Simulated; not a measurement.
# B2La2N2Ni2, r2SCAN +U: a self-consistent calculation at fixed positions

Program: an electronic-structure code (development build), plane waves with its own PAW datasets. The cell is strained, with displaced atoms. It was generated, and needn't be a real material.

## Input

Lengths are in Å, energies in eV and positions fractional. Keys for the starting density, mixing and convergence are left out.

```yaml
crystal:
  lattice:
    - [3.706218, 0.018832, -0.001113]
    - [0.018832, 3.773599, 0.033437]
    - [-0.00228, 0.068487, 7.547886]
  atoms:
    - { symbol: B, position: [0.765786, 0.746547, 0.407712] }
    - { symbol: B, position: [0.291361, 0.288187, 0.528728] }
    - { symbol: La, position: [0.236893, 0.257441, 0.18139] }
    - { symbol: La, position: [0.780434, 0.709998, 0.867038] }
    - { symbol: "N", position: [0.744639, 0.75007, 0.186817] }
    - { symbol: "N", position: [0.272357, 0.262886, 0.816422] }
    - { symbol: Ni, position: [0.759015, 0.267947, 0.471363] }
    - { symbol: Ni, position: [0.336715, 0.768612, 0.513243] }
kpoints:
  mp_grid: { grid: [5, 5, 3], shift: [0.0, 0.0, 0.0] }
magnetization:
  spin_polarized: false
scf:
  occupations: { method: gaussian, width: 0.2985 }
  lower_state_search: "off"
hamiltonian:
  pseudopotentials: { kind: paw }
  xc: r2scan
  hubbard:
    projectors: all-electron-ortho-atomic
    sites: [{ species: La, l: f, u_eff: 7.63 }]
basis:
  ecutwfc: 500
```

## Result

- Free energy: -25305.3482 eV per cell, -3163.1685 eV per atom (its zero depends on the PAW datasets)
- Energy extrapolated to zero smearing: -25305.3249 eV per cell
- Valence electrons: 74
- k-points at the start of the run: 38
- Spin: not polarised

Electrons near each atom are the smooth valence density's integral over a sphere (radii in Å: B 1.15, La 1.40, N 1.02, Ni 1.38). The spheres may overlap, only waves up to 11 Å⁻¹ are summed, and the values aren't ionic charges.

| Atom | Electrons |
|---|---|
| B 1 | 3.51 |
| B 2 | 3.39 |
| La 3 | 8.33 |
| La 4 | 8.26 |
| N 5 | 4.94 |
| N 6 | 4.69 |
| Ni 7 | 18.76 |
| Ni 8 | 18.64 |

Eigenvalues of the Hubbard occupation matrices (for one spin):

- La 3 4f: 0.01 0.01 0.01 0.01 0.01 0.01 0.01
- La 4 4f: 0.00 0.00 0.01 0.01 0.01 0.01 0.01

Long-wave Fourier components of the smooth valence density, as its integral over the cell times exp(-iG·r), in electrons:

| h k l | d, Å | Re | Im |
|---|---|---|---|
| 0 0 1 | 7.547 | -25.1 | -4.17 |
| 0 0 2 | 3.773 | 21.6 | 5.38 |
| 0 1 0 | 3.773 | -2.40 | -0.22 |
| 1 0 0 | 3.706 | -6.45 | 2.12 |
| 0 1 1 | 3.399 | -4.18 | 0.52 |
| 0 1 -1 | 3.351 | 2.73 | 1.67 |
| 1 0 -1 | 3.328 | 3.57 | 0.39 |
| 1 0 1 | 3.326 | 11.3 | -1.54 |
| 0 1 2 | 2.692 | 4.53 | 0.24 |
| 1 1 0 | 2.657 | 8.14 | -9.16 |
| 1 0 -2 | 2.645 | 2.42 | 0.57 |
| 0 1 -2 | 2.644 | -4.26 | 3.29 |
| 1 0 2 | 2.643 | -14.4 | 3.92 |
| 1 -1 0 | 2.631 | -10.1 | 3.46 |

This state isn't known to be the ground state.
